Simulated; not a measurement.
# N2Co2I2, r2SCAN: a self-consistent calculation at fixed positions

Program: an electronic-structure code (development build), plane waves with its own PAW datasets. The cell is a known structure type with other elements put in, at an estimated volume. It was generated, and needn't be a real material.

## Input

Lengths are in Å, energies in eV and positions fractional. Keys for the starting density, mixing and convergence are left out.

```yaml
crystal:
  lattice:
    - [3.84940689, 0.0, 0.0]
    - [0.0, 3.43330801, 0.0]
    - [0.0, 0.0, 8.74687588]
  atoms:
    - { symbol: "N", position: [0.0, 0.0, 0.97] }
    - { symbol: "N", position: [0.5, 0.5, 0.03] }
    - { symbol: Co, position: [0.0, 0.5, 0.08] }
    - { symbol: Co, position: [0.5, 0.0, 0.92] }
    - { symbol: I, position: [0.0, 0.0, 0.315] }
    - { symbol: I, position: [0.5, 0.5, 0.685] }
kpoints:
  mp_grid: { grid: [5, 5, 2], shift: [0.5, 0.0, 0.0] }
magnetization:
  spin_polarized: false
scf:
  occupations: { method: fermi_dirac }
  lower_state_search: "off"
hamiltonian:
  pseudopotentials: { kind: paw }
  xc: r2scan
basis:
  ecutwfc: 500
```

## Result

- Free energy: -26086.3478 eV per cell, -4347.7246 eV per atom (its zero depends on the PAW datasets)
- Energy extrapolated to zero smearing: -26086.2762 eV per cell
- Valence electrons: 78
- k-points at the start of the run: 18
- Spin: not polarised

Electrons near each atom are the smooth valence density's integral over a sphere (radii in Å: N 1.02, Co 1.39, I 1.40). The spheres may overlap, only waves up to 11 Å⁻¹ are summed, and the values aren't ionic charges.

| Atom | Electrons |
|---|---|
| N 1 | 4.77 |
| N 2 | 4.77 |
| Co 3 | 17.16 |
| Co 4 | 17.16 |
| I 5 | 15.05 |
| I 6 | 15.05 |

Long-wave Fourier components of the smooth valence density, as its integral over the cell times exp(-iG·r), in electrons:

| h k l | d, Å | Re | Im |
|---|---|---|---|
| 0 0 1 | 8.747 | 25.3 | 0.00 |
| 0 0 2 | 4.373 | 5.36 | 0.00 |
| 1 0 1 | 3.523 | 0.00 | -32.3 |
| 1 0 -1 | 3.523 | 0.00 | 32.3 |
| 0 1 1 | 3.196 | 0.00 | -5.78 |
| 0 1 -1 | 3.196 | 0.00 | 5.78 |
| 0 0 3 | 2.916 | 25.6 | 0.00 |
| 1 0 2 | 2.889 | 0.00 | -4.12 |
| 1 0 -2 | 2.889 | 0.00 | 4.12 |
| 0 1 2 | 2.701 | 0.00 | 35.7 |
| 0 1 -2 | 2.701 | 0.00 | -35.7 |
| 1 1 0 | 2.562 | 0.16 | 0.00 |
| 1 -1 0 | 2.562 | 0.16 | 0.00 |
| 1 1 1 | 2.459 | -20.8 | 0.00 |

This state isn't known to be the ground state.
